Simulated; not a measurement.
# CePt2, PBE: a self-consistent calculation at fixed positions

Program: an electronic-structure code (development build), plane waves with its own PAW datasets. The cell is a crystal's, with a point defect. It was generated, and needn't be a real material.

## Input

Lengths are in Å, energies in eV and positions fractional. Keys for the starting density, mixing and convergence are left out.

```yaml
crystal:
  lattice:
    - [4.174017, 0.049012, -0.043082]
    - [0.049012, 4.204674, -0.035488]
    - [-0.043082, -0.035488, 4.2294]
  atoms:
    - { symbol: Ce, position: [0.013329, 0.047527, 0.008074] }
    - { symbol: Pt, position: [0.425271, 0.012429, 0.465633] }
    - { symbol: Pt, position: [0.465801, 0.461259, 0.922411] }
kpoints:
  mp_grid: { grid: [4, 4, 4], shift: [0.0, 0.5, 0.0] }
magnetization:
  spin_polarized: false
scf:
  occupations: { method: fermi_dirac }
  lower_state_search: "off"
hamiltonian:
  pseudopotentials: { kind: paw }
  xc: pbe
basis:
  ecutwfc: 420
```

## Result

- Free energy: -31623.2500 eV per cell, -10541.0833 eV per atom (its zero depends on the PAW datasets)
- Energy extrapolated to zero smearing: -31623.1589 eV per cell
- Valence electrons: 48
- k-points at the start of the run: 32
- Spin: not polarised

Electrons near each atom are the smooth valence density's integral over a sphere (radii in Å: Ce 1.40, Pt 1.40). The spheres may overlap, only waves up to 11 Å⁻¹ are summed, and the values aren't ionic charges.

| Atom | Electrons |
|---|---|
| Ce 1 | 9.54 |
| Pt 2 | 16.98 |
| Pt 3 | 16.96 |

Long-wave Fourier components of the smooth valence density, as its integral over the cell times exp(-iG·r), in electrons:

| h k l | d, Å | Re | Im |
|---|---|---|---|
| 0 0 1 | 4.228 | 5.77 | 3.10 |
| 0 1 0 | 4.203 | 7.08 | -6.52 |
| 1 0 0 | 4.173 | -18.7 | -9.84 |
| 0 1 -1 | 3.006 | -16.4 | 4.57 |
| 1 0 -1 | 3.000 | 4.56 | 5.44 |
| 1 1 0 | 2.996 | 3.90 | -1.08 |
| 0 1 1 | 2.957 | -14.3 | -10.2 |
| 1 0 1 | 2.940 | 4.42 | -0.71 |
| 1 -1 0 | 2.928 | 5.83 | -5.00 |
| 1 1 -1 | 2.475 | 20.3 | 0.34 |
| 1 1 1 | 2.415 | 14.5 | 10.6 |
| 1 -1 -1 | 2.410 | 18.2 | -0.60 |
| 1 -1 1 | 2.404 | 16.4 | 10.0 |
| 0 0 2 | 2.114 | 12.3 | 8.57 |

This state isn't known to be the ground state.
